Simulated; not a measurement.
# Lu2Cl6, r2SCAN: a self-consistent calculation at fixed positions

Program: an electronic-structure code (development build), plane waves with its own PAW datasets. The cell is a known structure type with other elements put in, then strained and with its atoms displaced. It was generated, and needn't be a real material.

## Input

Lengths are in Å, energies in eV and positions fractional. Keys for the starting density, mixing and convergence are left out.

```yaml
crystal:
  lattice:
    - [3.763449, 6.542989, 0.008369]
    - [-3.769706, 6.546601, 0.002094]
    - [0.003473, 0.003344, 4.184124]
  atoms:
    - { symbol: Lu, position: [0.363988, 0.361086, 0.287034] }
    - { symbol: Lu, position: [0.654605, 0.671672, 0.712364] }
    - { symbol: Cl, position: [0.321624, 0.91538, 0.236607] }
    - { symbol: Cl, position: [0.110383, 0.277907, 0.743323] }
    - { symbol: Cl, position: [0.713573, 0.370645, 0.270364] }
    - { symbol: Cl, position: [0.654436, 0.072723, 0.792602] }
    - { symbol: Cl, position: [0.931505, 0.673087, 0.268308] }
    - { symbol: Cl, position: [0.29159, 0.620034, 0.735199] }
kpoints:
  mp_grid: { grid: [3, 3, 4], shift: [0.0, 0.0, 0.5] }
magnetization:
  spin_polarized: false
scf:
  occupations: { method: fermi_dirac }
  lower_state_search: "off"
hamiltonian:
  pseudopotentials: { kind: paw }
  xc: r2scan
basis:
  ecutwfc: 500
```

## Result

- Free energy: -36006.0702 eV per cell, -4500.7588 eV per atom (its zero depends on the PAW datasets)
- Energy extrapolated to zero smearing: -36006.0702 eV per cell
- Valence electrons: 92
- k-points at the start of the run: 18
- Spin: not polarised

Electrons near each atom are the smooth valence density's integral over a sphere (radii in Å: Lu 1.40, Cl 1.28). The spheres may overlap, only waves up to 11 Å⁻¹ are summed, and the values aren't ionic charges.

| Atom | Electrons |
|---|---|
| Lu 1 | 22.54 |
| Lu 2 | 22.43 |
| Cl 3 | 6.17 |
| Cl 4 | 6.19 |
| Cl 5 | 6.24 |
| Cl 6 | 6.19 |
| Cl 7 | 6.22 |
| Cl 8 | 6.27 |

Long-wave Fourier components of the smooth valence density, as the integral over the cell of the density times exp(-iG·r), in electrons:

| h k l | d, Å | Re | Im |
|---|---|---|---|
| 1 1 0 | 6.545 | -13.2 | 2.09 |
| 0 1 0 | 6.532 | -26.6 | 2.04 |
| 1 0 0 | 6.526 | -26.0 | -0.26 |
| 0 0 1 | 4.184 | -9.44 | -0.13 |
| 1 2 0 | 3.777 | 27.6 | -9.89 |
| 2 1 0 | 3.774 | 20.9 | -8.25 |
| 1 -1 0 | 3.767 | 27.7 | 1.09 |
| 1 1 1 | 3.528 | 28.5 | -6.14 |
| 1 0 1 | 3.526 | -18.7 | 0.55 |
| 0 1 -1 | 3.524 | 30.6 | -5.18 |
| 1 1 -1 | 3.523 | -24.1 | 6.69 |
| 0 1 1 | 3.522 | -16.4 | 3.14 |
| 1 0 -1 | 3.519 | 26.9 | -0.53 |
| 2 2 0 | 3.272 | -29.5 | 7.59 |

This state isn't known to be the ground state.
